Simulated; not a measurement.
# Cr2Eu2, r2SCAN +U with spin-orbit coupling: a self-consistent calculation at fixed positions

Program: an electronic-structure code (development build), plane waves with its own PAW datasets. The cell is a known structure type with other elements put in, at an estimated volume. It was generated, and needn't be a real material.

## Input

Lengths are in Å, energies in eV and positions fractional. Keys for the starting density, mixing and convergence are left out.

```yaml
crystal:
  lattice:
    - [3.745164, 0.0, 3.745164]
    - [0.0, 3.745164, 0.0]
    - [3.745164, 0.0, -3.745164]
  atoms:
    - { symbol: Cr, position: [0.0, 0.0, 0.0], spin: 3, spin_axis: [0.70711, 0.0, -0.70711] }
    - { symbol: Cr, position: [0.5, 0.0, 0.5], spin: 3, spin_axis: [0.70711, 0.0, -0.70711] }
    - { symbol: Eu, position: [0.0, 0.5, 0.5], spin: 7, spin_axis: [0.70711, 0.0, -0.70711] }
    - { symbol: Eu, position: [0.5, 0.5, 0.0], spin: 7, spin_axis: [0.70711, 0.0, -0.70711] }
kpoints:
  mp_grid: { grid: [4, 5, 4], shift: [0.0, 0.5, 0.0] }
magnetization:
  noncollinear: true
  spin_orbit: true
scf:
  occupations: { method: cold, width: 0.2457 }
hamiltonian:
  pseudopotentials: { kind: paw_fr }
  xc: r2scan
  hubbard:
    projectors: all-electron-ortho-atomic
    sites: [{ species: Cr, l: d, u_eff: 2.38 }]
basis:
  ecutwfc: 500
```

## Result

- Free energy: -24284.6926 eV per cell, -6071.1731 eV per atom (its zero depends on the PAW datasets)
- Energy extrapolated to zero smearing: -24284.7515 eV per cell
- Valence electrons: 62
- k-points at the start of the run: 80 (the crystal's symmetry wasn't imposed)
- Spin: spinor wavefunctions
- Total spin moment of the cell: about (0.0, 0.0, 0.0) μB

Electrons near each atom are the smooth valence density's integral over a sphere (radii in Å: Cr 1.40, Eu 1.40). The spheres may overlap, only waves up to 11 Å⁻¹ are summed, and the values aren't ionic charges. The spin moments are the program's own, under a smooth weight round each atom that overlaps its neighbours', so an atom can show some of a neighbour's spin and they needn't add up to the total.

| Atom | Electrons | Spin moment (x, y, z), μB |
|---|---|---|
| Cr 1 | 12.97 | 2.68, 0.00, -2.68 |
| Cr 2 | 12.97 | -2.68, 0.00, 2.68 |
| Eu 3 | 14.84 | -4.55, 0.00, 4.55 |
| Eu 4 | 14.84 | 4.55, 0.00, -4.55 |

Eigenvalues of the Hubbard occupation matrices (spin and orbital together):

- Cr 1 3d: 0.01 0.01 0.01 0.04 0.06 0.90 0.92 0.95 0.96 0.96
- Cr 2 3d: 0.01 0.01 0.01 0.04 0.06 0.90 0.92 0.95 0.96 0.96

Long-wave Fourier components of the smooth valence density, as its integral over the cell times exp(-iG·r), in electrons:

| h k l | d, Å | Re | Im |
|---|---|---|---|
| 0 1 0 | 3.745 | -1.54 | 0.00 |
| 1 0 1 | 3.745 | -1.57 | 0.00 |
| 1 0 -1 | 3.745 | -1.57 | 0.00 |
| 0 0 2 | 2.648 | 34.5 | 0.00 |
| 1 1 1 | 2.648 | 34.4 | 0.00 |
| 1 1 -1 | 2.648 | 34.4 | 0.00 |
| 1 -1 1 | 2.648 | 34.4 | 0.00 |
| 1 -1 -1 | 2.648 | 34.4 | 0.00 |
| 2 0 0 | 2.648 | 34.5 | 0.00 |
| 0 1 2 | 2.162 | 0.78 | 0.00 |
| 0 1 -2 | 2.162 | 0.78 | 0.00 |
| 2 1 0 | 2.162 | 0.74 | 0.00 |
| 2 -1 0 | 2.162 | 0.74 | 0.00 |
| 0 2 0 | 1.873 | 23.3 | 0.00 |

This state isn't known to be the ground state.
